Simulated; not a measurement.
# P2Al2, a composed functional: a self-consistent calculation at fixed positions

Program: an electronic-structure code (development build), plane waves with its own PAW datasets. The cell is a known structure type with other elements put in, at an estimated volume. It was generated, and needn't be a real material.

## Input

Lengths are in Å, energies in eV and positions fractional. Keys for the starting density, mixing and convergence are left out.

```yaml
crystal:
  lattice:
    - [1.755297, 3.040259, 0.0]
    - [-1.755297, 3.040259, 0.0]
    - [0.0, 0.0, 5.634369]
  atoms:
    - { symbol: P, position: [0.6667, 0.6666, 0.381] }
    - { symbol: P, position: [0.3334, 0.3333, 0.881] }
    - { symbol: Al, position: [0.6667, 0.6666, 0.0] }
    - { symbol: Al, position: [0.3334, 0.3333, 0.5] }
kpoints:
  mp_grid: { grid: [6, 6, 3], shift: [0.0, 0.0, 0.0] }
magnetization:
  spin_polarized: false
scf:
  occupations: { method: fermi_dirac }
  lower_state_search: "off"
hamiltonian:
  pseudopotentials: { kind: paw }
  xc:
    exchange: { pbe: { weight: 1.0, kappa: 0.966, mu: 0.1163 } }
    correlation: lyp
basis:
  ecutwfc: 420
```

## Result

- Free energy: -2519.0434 eV per cell, -629.7609 eV per atom (its zero depends on the PAW datasets)
- Energy extrapolated to zero smearing: -2519.0434 eV per cell
- Valence electrons: 16
- k-points at the start of the run: 26
- Spin: not polarised

Electrons near each atom are the smooth valence density's integral over a sphere (radii in Å: P 1.39, Al 1.40). The spheres may overlap, only waves up to 11 Å⁻¹ are summed, and the values aren't ionic charges.

| Atom | Electrons |
|---|---|
| P 1 | 5.34 |
| P 2 | 5.34 |
| Al 3 | 3.22 |
| Al 4 | 3.22 |

Long-wave Fourier components of the smooth valence density, as its integral over the cell times exp(-iG·r), in electrons:

| h k l | d, Å | Re | Im |
|---|---|---|---|
| 0 1 0 | 3.040 | -2.62 | 0.00 |
| 1 0 0 | 3.040 | -2.62 | 0.00 |
| 1 1 0 | 3.040 | -2.62 | 0.00 |
| 0 0 2 | 2.817 | 1.13 | 3.40 |
| 0 1 1 | 2.676 | 1.77 | -1.31 |
| 0 1 -1 | 2.676 | -1.77 | -1.31 |
| 1 0 1 | 2.676 | 1.77 | -1.31 |
| 1 0 -1 | 2.676 | -1.77 | -1.31 |
| 1 1 1 | 2.676 | -1.77 | 1.31 |
| 1 1 -1 | 2.676 | 1.77 | 1.31 |
| 0 1 2 | 2.066 | 0.00 | -0.46 |
| 0 1 -2 | 2.066 | 0.00 | 0.46 |
| 1 0 2 | 2.066 | 0.00 | -0.46 |
| 1 0 -2 | 2.066 | 0.00 | 0.46 |

This state isn't known to be the ground state.
